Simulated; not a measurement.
# TmSi2Be2Ga2B2O6, PBE: a self-consistent calculation at fixed positions

Program: an electronic-structure code (development build), plane waves with its own PAW datasets. The cell is a stack of two films. It was generated, and needn't be a real material.

## Input

Lengths are in Å, energies in eV and positions fractional. Keys for the starting density, mixing and convergence are left out.

```yaml
crystal:
  lattice:
    - [5.032085, -0.012191, -0.037981]
    - [1.88056, -3.912169, -0.006379]
    - [-0.066581, -0.017789, 8.953935]
  atoms:
    - { symbol: Tm, position: [0.270326, 0.915339, 0.200295] }
    - { symbol: Si, position: [0.62531, 0.234519, 0.375474] }
    - { symbol: Si, position: [0.875322, 0.61913, 0.044166] }
    - { symbol: Be, position: [0.684171, 0.167667, 0.105146] }
    - { symbol: Be, position: [0.838128, 0.626382, 0.311184] }
    - { symbol: Ga, position: [0.402769, 0.202845, 0.532193] }
    - { symbol: Ga, position: [0.738906, 0.561704, 0.794615] }
    - { symbol: B, position: [0.409808, 0.191403, 0.91363] }
    - { symbol: B, position: [0.105138, 0.863391, 0.654089] }
    - { symbol: O, position: [0.419682, 0.513133, 0.91697] }
    - { symbol: O, position: [0.714071, 0.911526, 0.909438] }
    - { symbol: O, position: [0.088827, 0.211693, 0.920463] }
    - { symbol: O, position: [0.075113, 0.551288, 0.653603] }
    - { symbol: O, position: [0.793748, 0.160089, 0.640826] }
    - { symbol: O, position: [0.363952, 0.877199, 0.660179] }
kpoints:
  mp_grid: { grid: [4, 5, 2], shift: [0.0, 0.5, 0.5] }
magnetization:
  spin_polarized: false
scf:
  occupations: { method: fermi_dirac }
  lower_state_search: "off"
hamiltonian:
  pseudopotentials: { kind: paw }
  xc: pbe
basis:
  ecutwfc: 420
```

## Result

- Free energy: -25646.4721 eV per cell, -1709.7648 eV per atom (its zero depends on the PAW datasets)
- Energy extrapolated to zero smearing: -25646.2665 eV per cell
- Valence electrons: 103
- k-points at the start of the run: 20
- Spin: not polarised

Electrons near each atom are the smooth valence density's integral over a sphere (radii in Å: Tm 1.40, Si 1.40, Be 1.31, Ga 1.40, B 1.15, O 0.95). The spheres may overlap, only waves up to 11 Å⁻¹ are summed, and the values aren't ionic charges.

| Atom | Electrons |
|---|---|
| Tm 1 | 20.91 |
| Si 2 | 3.95 |
| Si 3 | 4.48 |
| Be 4 | 2.01 |
| Be 5 | 1.66 |
| Ga 6 | 12.85 |
| Ga 7 | 12.79 |
| B 8 | 4.18 |
| B 9 | 4.77 |
| O 10 | 5.79 |
| O 11 | 6.02 |
| O 12 | 5.72 |
| O 13 | 5.84 |
| O 14 | 5.74 |
| O 15 | 5.95 |

Long-wave Fourier components of the smooth valence density, as its integral over the cell times exp(-iG·r), in electrons:

| h k l | d, Å | Re | Im |
|---|---|---|---|
| 0 0 1 | 8.953 | 5.24 | 13.9 |
| 1 0 0 | 4.530 | -10.6 | -12.8 |
| 0 0 2 | 4.477 | -10.5 | -10.2 |
| 1 0 -1 | 4.067 | 25.0 | 1.50 |
| 1 0 1 | 4.017 | -16.0 | 5.30 |
| 1 1 0 | 3.921 | -3.66 | -15.6 |
| 0 1 0 | 3.908 | 11.3 | 1.05 |
| 1 1 -1 | 3.604 | 11.3 | -3.51 |
| 0 1 1 | 3.587 | 3.36 | -8.42 |
| 1 1 1 | 3.580 | -3.48 | -22.2 |
| 0 1 -1 | 3.576 | -7.46 | 30.0 |
| 1 0 -2 | 3.208 | 11.5 | 4.31 |
| 1 0 2 | 3.160 | -23.5 | -0.89 |
| 0 0 3 | 2.984 | -11.9 | 24.7 |

This state isn't known to be the ground state.
